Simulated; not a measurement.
# Pu6Pd8, revPBE: a self-consistent calculation at fixed positions

Program: an electronic-structure code (development build), plane waves with its own PAW datasets. The cell matches entry 2106870 of the Crystallography Open Database, at 1.015 times its volume per atom.

## Input

Lengths are in Å, energies in eV and positions fractional. Keys for the starting density, mixing and convergence are left out.

```yaml
crystal:
  lattice:
    - [6.70559236, 3.87147455, 1.92431003]
    - [-6.70559236, 3.87147455, 1.92431003]
    - [0.0, -7.7429491, 1.92431003]
  atoms:
    - { symbol: Pu, position: [0.28157, 0.40395, 0.02575] }
    - { symbol: Pu, position: [0.02575, 0.28157, 0.40395] }
    - { symbol: Pu, position: [0.40395, 0.02575, 0.28157] }
    - { symbol: Pu, position: [0.71843, 0.59605, 0.97425] }
    - { symbol: Pu, position: [0.97425, 0.71843, 0.59605] }
    - { symbol: Pu, position: [0.59605, 0.97425, 0.71843] }
    - { symbol: Pd, position: [0.5, 0.5, 0.5] }
    - { symbol: Pd, position: [0.0, 0.0, 0.0] }
    - { symbol: Pd, position: [0.55027, 0.22279, 0.0601] }
    - { symbol: Pd, position: [0.0601, 0.55027, 0.22279] }
    - { symbol: Pd, position: [0.22279, 0.0601, 0.55027] }
    - { symbol: Pd, position: [0.44973, 0.77721, 0.9399] }
    - { symbol: Pd, position: [0.9399, 0.44973, 0.77721] }
    - { symbol: Pd, position: [0.77721, 0.9399, 0.44973] }
kpoints:
  mp_grid: { grid: [4, 4, 4], shift: [0.0, 0.0, 0.0] }
magnetization:
  spin_polarized: false
scf:
  occupations: { method: fermi_dirac, width: 0.0951 }
  lower_state_search: "off"
hamiltonian:
  pseudopotentials: { kind: paw }
  xc: revpbe
basis:
  ecutwfc: 420
```

## Result

- Free energy: -146337.4996 eV per cell, -10452.6785 eV per atom (its zero depends on the PAW datasets)
- Energy extrapolated to zero smearing: -146335.9769 eV per cell
- Valence electrons: 240
- k-points at the start of the run: 14
- Spin: not polarised

Electrons near each atom are the smooth valence density's integral over a sphere (radii in Å: Pu 1.40, Pd 1.40). The spheres may overlap, only waves up to 11 Å⁻¹ are summed, and the values aren't ionic charges.

| Atom | Electrons |
|---|---|
| Pu 1 | 13.22 |
| Pu 2 | 13.22 |
| Pu 3 | 13.22 |
| Pu 4 | 13.22 |
| Pu 5 | 13.22 |
| Pu 6 | 13.22 |
| Pd 7 | 17.31 |
| Pd 8 | 17.39 |
| Pd 9 | 17.32 |
| Pd 10 | 17.32 |
| Pd 11 | 17.32 |
| Pd 12 | 17.32 |
| Pd 13 | 17.32 |
| Pd 14 | 17.32 |

Long-wave Fourier components of the smooth valence density, as the integral over the cell of the density times exp(-iG·r), in electrons:

| h k l | d, Å | Re | Im |
|---|---|---|---|
| 1 -1 0 | 6.706 | 0.75 | 0.00 |
| 1 0 -1 | 6.706 | 0.75 | 0.00 |
| 0 1 -1 | 6.706 | 0.75 | 0.00 |
| 0 0 1 | 5.170 | 3.78 | 0.00 |
| 0 1 0 | 5.170 | 3.78 | 0.00 |
| 1 0 0 | 5.170 | 3.78 | 0.00 |
| 1 1 -1 | 4.094 | -13.0 | 0.00 |
| 1 -1 1 | 4.094 | -13.0 | 0.00 |
| 1 -1 -1 | 4.094 | -13.0 | 0.00 |
| 1 -2 1 | 3.872 | 17.6 | 0.00 |
| 2 -1 -1 | 3.872 | 17.6 | 0.00 |
| 1 1 -2 | 3.872 | 17.6 | 0.00 |
| 0 1 -2 | 3.494 | 21.2 | 0.00 |
| 0 2 -1 | 3.494 | -9.10 | 0.00 |

This state isn't known to be the ground state.
